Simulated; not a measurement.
# Al2Ti2O6, r2SCAN +U: a self-consistent calculation at fixed positions

Program: an electronic-structure code (development build), plane waves with its own PAW datasets. The cell is a known structure type with other elements put in, then strained and with its atoms displaced. It was generated, and needn't be a real material.

## Input

Lengths are in Å, energies in eV and positions fractional. Keys for the starting density, mixing and convergence are left out.

```yaml
crystal:
  lattice:
    - [4.986839, 0.000843, 0.000432]
    - [-2.49269, 4.320143, 2.0e-06]
    - [-2.492777, 1.439999, 4.60475]
  atoms:
    - { symbol: Al, position: [0.372305, 0.646885, 0.079186] }
    - { symbol: Al, position: [0.628153, 0.341257, 0.936842] }
    - { symbol: Ti, position: [0.151119, 0.848806, 0.449399] }
    - { symbol: Ti, position: [0.851869, 0.139951, 0.555578] }
    - { symbol: O, position: [0.569256, 0.776281, 0.723015] }
    - { symbol: O, position: [0.230116, 0.051573, 0.729287] }
    - { symbol: O, position: [0.963898, 0.450865, 0.745083] }
    - { symbol: O, position: [0.427196, 0.219095, 0.27084] }
    - { symbol: O, position: [0.778973, 0.949662, 0.265941] }
    - { symbol: O, position: [0.05889, 0.570726, 0.259862] }
kpoints:
  mp_grid: { grid: [5, 5, 4], shift: [0.5, 0.5, 0.5] }
magnetization:
  spin_polarized: false
scf:
  occupations: { method: methfessel_paxton, width: 0.026 }
  lower_state_search: "off"
hamiltonian:
  pseudopotentials: { kind: paw }
  xc: r2scan
  hubbard:
    projectors: atomic
    sites: [{ species: Ti, l: d, u: 6.17, j: 0.66 }]
basis:
  ecutwfc: 500
```

## Result

- Free energy: -9500.5567 eV per cell, -950.0557 eV per atom (its zero depends on the PAW datasets)
- Energy extrapolated to zero smearing: -9500.5567 eV per cell
- Valence electrons: 66
- k-points at the start of the run: 50
- Spin: not polarised

Electrons near each atom are the smooth valence density's integral over a sphere (radii in Å: Al 1.40, Ti 1.40, O 0.95). The spheres may overlap, only waves up to 11 Å⁻¹ are summed, and the values aren't ionic charges.

| Atom | Electrons |
|---|---|
| Al 1 | 2.50 |
| Al 2 | 2.42 |
| Ti 3 | 12.56 |
| Ti 4 | 12.34 |
| O 5 | 5.88 |
| O 6 | 5.88 |
| O 7 | 5.83 |
| O 8 | 5.88 |
| O 9 | 5.88 |
| O 10 | 5.85 |

Eigenvalues of the Hubbard occupation matrices (for one spin):

- Ti 3 3d: 0.23 0.24 0.42 0.46 0.53
- Ti 4 3d: 0.20 0.20 0.38 0.43 0.66

Long-wave Fourier components of the smooth valence density, as its integral over the cell times exp(-iG·r), in electrons:

| h k l | d, Å | Re | Im |
|---|---|---|---|
| 0 0 1 | 4.605 | -18.5 | 0.15 |
| 0 1 0 | 4.123 | 11.7 | 0.94 |
| 1 0 0 | 4.123 | 11.2 | -0.92 |
| 1 -1 -1 | 4.122 | 10.0 | -0.16 |
| 0 1 1 | 3.663 | -9.32 | -0.71 |
| 1 0 -1 | 3.662 | -7.22 | 0.11 |
| 1 -1 0 | 3.662 | -7.72 | 0.16 |
| 1 0 1 | 2.698 | -8.33 | 0.33 |
| 0 1 -1 | 2.698 | -9.77 | -0.46 |
| 1 -1 -2 | 2.697 | -9.36 | 0.66 |
| 1 1 0 | 2.495 | 0.55 | 1.16 |
| 1 -2 -1 | 2.494 | 0.75 | -0.82 |
| 2 -1 -1 | 2.493 | 2.27 | -0.06 |
| 0 1 2 | 2.328 | 0.04 | -0.81 |

This state isn't known to be the ground state.
